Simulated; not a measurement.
# CoSr3N, r2SCAN: a self-consistent calculation at fixed positions

Program: an electronic-structure code (development build), plane waves with its own PAW datasets. The cell is a known structure type with other elements put in, at an estimated volume. It was generated, and needn't be a real material.

## Input

Lengths are in Å, energies in eV and positions fractional. Keys for the starting density, mixing and convergence are left out.

```yaml
crystal:
  lattice:
    - [4.866101, 0.0, 0.0]
    - [0.0, 4.866101, 0.0]
    - [0.0, 0.0, 4.866101]
  atoms:
    - { symbol: Co, position: [0.0, 0.0, 0.0] }
    - { symbol: Sr, position: [0.0, 0.5, 0.5] }
    - { symbol: Sr, position: [0.5, 0.0, 0.5] }
    - { symbol: Sr, position: [0.5, 0.5, 0.0] }
    - { symbol: "N", position: [0.5, 0.5, 0.5] }
kpoints:
  mp_grid: { grid: [4, 4, 4], shift: [0.5, 0.5, 0.5] }
magnetization:
  spin_polarized: false
scf:
  occupations: { method: fermi_dirac }
  lower_state_search: "off"
hamiltonian:
  pseudopotentials: { kind: paw }
  xc: r2scan
basis:
  ecutwfc: 500
```

## Result

- Free energy: -16180.3144 eV per cell, -3236.0629 eV per atom (its zero depends on the PAW datasets)
- Energy extrapolated to zero smearing: -16180.2114 eV per cell
- Valence electrons: 52
- k-points at the start of the run: 4
- Spin: not polarised

Electrons near each atom are the smooth valence density's integral over a sphere (radii in Å: Co 1.39, Sr 1.40, N 1.02). The spheres may overlap, only waves up to 11 Å⁻¹ are summed, and the values aren't ionic charges.

| Atom | Electrons |
|---|---|
| Co 1 | 16.21 |
| Sr 2 | 8.23 |
| Sr 3 | 8.23 |
| Sr 4 | 8.23 |
| N 5 | 4.91 |

Long-wave Fourier components of the smooth valence density, as its integral over the cell times exp(-iG·r), in electrons:

| h k l | d, Å | Re | Im |
|---|---|---|---|
| 0 0 1 | 4.866 | 3.35 | 0.00 |
| 0 1 0 | 4.866 | 3.35 | 0.00 |
| 1 0 0 | 4.866 | 3.35 | 0.00 |
| 0 1 1 | 3.441 | 12.2 | 0.00 |
| 0 1 -1 | 3.441 | 12.2 | 0.00 |
| 1 0 1 | 3.441 | 12.2 | 0.00 |
| 1 0 -1 | 3.441 | 12.2 | 0.00 |
| 1 1 0 | 3.441 | 12.2 | 0.00 |
| 1 -1 0 | 3.441 | 12.2 | 0.00 |
| 1 1 1 | 2.809 | 21.6 | 0.00 |
| 1 1 -1 | 2.809 | 21.6 | 0.00 |
| 1 -1 1 | 2.809 | 21.6 | 0.00 |
| 1 -1 -1 | 2.809 | 21.6 | 0.00 |
| 0 0 2 | 2.433 | 24.5 | 0.00 |

This state isn't known to be the ground state.
